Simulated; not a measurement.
# Mo4Na12, PBE: a self-consistent calculation at fixed positions

Program: an electronic-structure code (development build), plane waves with its own PAW datasets. The cell is a slab in vacuum. It was generated, and needn't be a real material.

## Input

Lengths are in Å, energies in eV and positions fractional. Keys for the starting density, mixing and convergence are left out.

```yaml
crystal:
  lattice:
    - [5.6109, 0.0, 0.0]
    - [2.524939, 10.199446, 0.0]
    - [0.0, 0.0, 17.285763]
  atoms:
    - { symbol: Mo, position: [0.517356, 0.17301, 0.091818], spin: 2.0 }
    - { symbol: Mo, position: [0.151425, 0.971082, 0.320467], spin: 2.0 }
    - { symbol: Mo, position: [0.234234, 0.70663, 0.056169], spin: 2.0 }
    - { symbol: Mo, position: [0.873711, 0.505427, 0.284958], spin: 2.0 }
    - { symbol: Na, position: [0.955748, 0.235191, 0.016371] }
    - { symbol: Na, position: [0.603724, 0.039151, 0.242999] }
    - { symbol: Na, position: [0.778543, 0.629285, 0.129955] }
    - { symbol: Na, position: [0.418957, 0.437688, 0.352474] }
    - { symbol: Na, position: [0.386133, 0.433864, 0.165311] }
    - { symbol: Na, position: [0.012052, 0.245764, 0.390658] }
    - { symbol: Na, position: [0.111538, 0.972683, 0.130706] }
    - { symbol: Na, position: [0.748865, 0.780352, 0.355213] }
    - { symbol: Na, position: [0.635645, 0.90192, 0.016926] }
    - { symbol: Na, position: [0.27151, 0.711837, 0.240005] }
    - { symbol: Na, position: [0.991361, 0.237463, 0.208383] }
    - { symbol: Na, position: [0.638258, 0.043463, 0.429507] }
kpoints:
  mp_grid: { grid: [4, 2, 1], shift: [0.0, 0.5, 0.0] }
magnetization:
  spin_polarized: true
scf:
  occupations: { method: fermi_dirac }
hamiltonian:
  pseudopotentials: { kind: paw }
  xc: pbe
basis:
  ecutwfc: 420
```

## Result

- Free energy: -37640.6386 eV per cell, -2352.5399 eV per atom (its zero depends on the PAW datasets)
- Energy extrapolated to zero smearing: -37640.4840 eV per cell
- Valence electrons: 164
- k-points at the start of the run: 4
- Spin: collinear
- Total spin moment of the cell: about 19.1 μB

Electrons near each atom are the smooth valence density's integral over a sphere (radii in Å: Mo 1.40, Na 1.40). The spheres may overlap, only waves up to 11 Å⁻¹ are summed, and the values aren't ionic charges. The spin moments are the program's own, from other spheres that don't overlap.

| Atom | Electrons | Spin moment, μB |
|---|---|---|
| Mo 1 | 12.27 | 3.51 |
| Mo 2 | 12.25 | 3.48 |
| Mo 3 | 12.24 | 3.71 |
| Mo 4 | 12.27 | 3.47 |
| Na 5 | 8.24 | 0.03 |
| Na 6 | 8.34 | 0.04 |
| Na 7 | 8.32 | 0.03 |
| Na 8 | 8.28 | 0.04 |
| Na 9 | 8.32 | 0.02 |
| Na 10 | 8.29 | 0.02 |
| Na 11 | 8.34 | 0.02 |
| Na 12 | 8.29 | 0.02 |
| Na 13 | 8.25 | 0.03 |
| Na 14 | 8.34 | 0.02 |
| Na 15 | 8.33 | 0.02 |
| Na 16 | 8.25 | -0.01 |

Long-wave Fourier components of the smooth valence density, as its integral over the cell times exp(-iG·r), in electrons:

| h k l | d, Å | Re | Im |
|---|---|---|---|
| 0 0 1 | 17.286 | 27.4 | -110 |
| 0 1 0 | 10.199 | 14.1 | -3.54 |
| 0 1 1 | 8.784 | -0.40 | 2.12 |
| 0 1 -1 | 8.784 | 2.76 | 7.15 |
| 0 0 2 | 8.643 | -15.4 | -7.49 |
| 0 1 2 | 6.594 | 15.5 | 1.10 |
| 0 1 -2 | 6.594 | 12.9 | -5.73 |
| 0 0 3 | 5.762 | 25.8 | -24.5 |
| 1 0 0 | 5.447 | 4.73 | 1.10 |
| 1 1 0 | 5.370 | 2.67 | -1.65 |
| 1 0 1 | 5.195 | -6.68 | -13.7 |
| 1 0 -1 | 5.195 | -1.58 | -1.65 |
| 1 1 1 | 5.129 | 2.91 | 0.23 |
| 1 1 -1 | 5.129 | 11.7 | 6.85 |

This state isn't known to be the ground state.
